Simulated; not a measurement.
# NdTaBa2O6, r2SCAN +U: a self-consistent calculation at fixed positions

Program: an electronic-structure code (development build), plane waves with its own PAW datasets. The cell is a known structure type with other elements put in, at an estimated volume. It was generated, and needn't be a real material.

## Input

Lengths are in Å, energies in eV and positions fractional. Keys for the starting density, mixing and convergence are left out.

```yaml
crystal:
  lattice:
    - [0.0, 4.34198219, 4.34198219]
    - [4.34198219, 0.0, 4.34198219]
    - [4.34198219, 4.34198219, 0.0]
  atoms:
    - { symbol: Nd, position: [0.0, 0.0, 0.0], spin: 3.0 }
    - { symbol: Ta, position: [0.5, 0.5, 0.5] }
    - { symbol: Ba, position: [0.25, 0.25, 0.25] }
    - { symbol: Ba, position: [0.75, 0.75, 0.75] }
    - { symbol: O, position: [0.72915801, 0.27084199, 0.27084199] }
    - { symbol: O, position: [0.27084199, 0.72915801, 0.72915801] }
    - { symbol: O, position: [0.27084199, 0.72915801, 0.27084199] }
    - { symbol: O, position: [0.72915801, 0.27084199, 0.72915801] }
    - { symbol: O, position: [0.27084199, 0.27084199, 0.72915801] }
    - { symbol: O, position: [0.72915801, 0.72915801, 0.27084199] }
kpoints:
  mp_grid: { grid: [4, 4, 4], shift: [0.0, 0.0, 0.0] }
magnetization:
  spin_polarized: true
scf:
  occupations: { method: fermi_dirac }
hamiltonian:
  pseudopotentials: { kind: paw }
  xc: r2scan
  hubbard:
    projectors: all-electron-ortho-atomic
    sites: [{ species: Nd, l: f, u_eff: 7.38 }]
basis:
  ecutwfc: 500
```

## Result

- Free energy: -32647.5588 eV per cell, -3264.7559 eV per atom (its zero depends on the PAW datasets)
- Energy extrapolated to zero smearing: -32647.5588 eV per cell
- Valence electrons: 83
- k-points at the start of the run: 36 (the crystal's symmetry wasn't imposed)
- Spin: collinear
- Total spin moment of the cell: about 3.0 μB

Electrons near each atom are the smooth valence density's integral over a sphere (radii in Å: Nd 1.40, Ta 1.40, Ba 1.40, O 0.95). The spheres may overlap, only waves up to 11 Å⁻¹ are summed, and the values aren't ionic charges. The spin moments are the program's own, from other spheres that don't overlap.

| Atom | Electrons | Spin moment, μB |
|---|---|---|
| Nd 1 | 11.56 | 2.90 |
| Ta 2 | 11.86 | 0.00 |
| Ba 3 | 7.31 | 0.00 |
| Ba 4 | 7.31 | 0.00 |
| O 5 | 5.74 | -0.01 |
| O 6 | 5.74 | -0.01 |
| O 7 | 5.74 | -0.01 |
| O 8 | 5.74 | -0.01 |
| O 9 | 5.74 | -0.01 |
| O 10 | 5.74 | -0.01 |

Eigenvalues of the Hubbard occupation matrices (spin up; spin down):

- Nd 1 4f: 0.00 0.02 0.02 0.02 1.00 1.00 1.00; 0.00 0.01 0.01 0.01 0.01 0.01 0.01

Long-wave Fourier components of the smooth valence density, as its integral over the cell times exp(-iG·r), in electrons:

| h k l | d, Å | Re | Im |
|---|---|---|---|
| 0 1 0 | 5.014 | -3.83 | 0.00 |
| 1 0 0 | 5.014 | -3.83 | 0.00 |
| 1 1 1 | 5.014 | -3.83 | 0.00 |
| 0 0 1 | 5.014 | -3.83 | 0.00 |
| 0 1 1 | 4.342 | 18.0 | 0.00 |
| 1 0 1 | 4.342 | 18.0 | 0.00 |
| 1 1 0 | 4.342 | 18.0 | 0.00 |
| 1 2 1 | 3.070 | 11.7 | 0.00 |
| 2 1 1 | 3.070 | 11.7 | 0.00 |
| 0 1 -1 | 3.070 | 11.7 | 0.00 |
| 1 0 -1 | 3.070 | 11.7 | 0.00 |
| 1 1 2 | 3.070 | 11.7 | 0.00 |
| 1 -1 0 | 3.070 | 11.7 | 0.00 |
| 0 1 2 | 2.618 | 1.04 | 0.00 |

This state isn't known to be the ground state. An open f shell has many self-consistent states, and a run often ends in a higher one.
